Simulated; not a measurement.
# Ge4Nb4Ir4, r2SCAN: a self-consistent calculation at fixed positions

Program: an electronic-structure code (development build), plane waves with its own PAW datasets. The cell is a known structure type with other elements put in, at an estimated volume. It was generated, and needn't be a real material.

## Input

Lengths are in Å, energies in eV and positions fractional. Keys for the starting density, mixing and convergence are left out.

```yaml
crystal:
  lattice:
    - [6.452933, 0.0, 0.0]
    - [0.0, 3.818609, 0.0]
    - [0.0, 0.0, 7.322656]
  atoms:
    - { symbol: Ge, position: [0.7296, 0.25, 0.3745] }
    - { symbol: Ge, position: [0.7704, 0.75, 0.8745] }
    - { symbol: Ge, position: [0.2296, 0.25, 0.1255] }
    - { symbol: Ge, position: [0.2704, 0.75, 0.6255] }
    - { symbol: Nb, position: [0.976, 0.25, 0.6723] }
    - { symbol: Nb, position: [0.524, 0.75, 0.1723] }
    - { symbol: Nb, position: [0.476, 0.25, 0.8277] }
    - { symbol: Nb, position: [0.024, 0.75, 0.3277] }
    - { symbol: Ir, position: [0.35432, 0.25, 0.43691] }
    - { symbol: Ir, position: [0.14568, 0.75, 0.93691] }
    - { symbol: Ir, position: [0.85432, 0.25, 0.06309] }
    - { symbol: Ir, position: [0.64568, 0.75, 0.56309] }
kpoints:
  mp_grid: { grid: [3, 5, 3], shift: [0.0, 0.5, 0.0] }
magnetization:
  spin_polarized: false
scf:
  occupations: { method: fermi_dirac, width: 0.0362 }
  lower_state_search: "off"
hamiltonian:
  pseudopotentials: { kind: paw }
  xc: r2scan
basis:
  ecutwfc: 500
```

## Result

- Free energy: -83267.7993 eV per cell, -6938.9833 eV per atom (its zero depends on the PAW datasets)
- Energy extrapolated to zero smearing: -83267.7928 eV per cell
- Valence electrons: 176
- k-points at the start of the run: 12
- Spin: not polarised

Electrons near each atom are the smooth valence density's integral over a sphere (radii in Å: Ge 1.40, Nb 1.40, Ir 1.40). The spheres may overlap, only waves up to 11 Å⁻¹ are summed, and the values aren't ionic charges.

| Atom | Electrons |
|---|---|
| Ge 1 | 13.88 |
| Ge 2 | 13.88 |
| Ge 3 | 13.88 |
| Ge 4 | 13.88 |
| Nb 5 | 11.32 |
| Nb 6 | 11.32 |
| Nb 7 | 11.32 |
| Nb 8 | 11.32 |
| Ir 9 | 16.39 |
| Ir 10 | 16.39 |
| Ir 11 | 16.39 |
| Ir 12 | 16.39 |

Long-wave Fourier components of the smooth valence density, as its integral over the cell times exp(-iG·r), in electrons:

| h k l | d, Å | Re | Im |
|---|---|---|---|
| 1 0 1 | 4.841 | 16.8 | 0.00 |
| 1 0 -1 | 4.841 | 16.8 | 0.00 |
| 0 0 2 | 3.661 | 14.6 | 0.00 |
| 0 1 1 | 3.386 | -19.6 | 0.00 |
| 0 1 -1 | 3.386 | 19.6 | 0.00 |
| 2 0 0 | 3.227 | -22.2 | 0.00 |
| 1 0 2 | 3.184 | -12.2 | 0.00 |
| 1 0 -2 | 3.184 | 12.2 | 0.00 |
| 1 1 1 | 2.998 | 0.25 | 0.00 |
| 1 1 -1 | 2.998 | 0.25 | 0.00 |
| 1 -1 1 | 2.998 | -0.25 | 0.00 |
| 1 -1 -1 | 2.998 | -0.25 | 0.00 |
| 2 0 1 | 2.953 | 0.86 | 0.00 |
| 2 0 -1 | 2.953 | -0.86 | 0.00 |

This state isn't known to be the ground state.
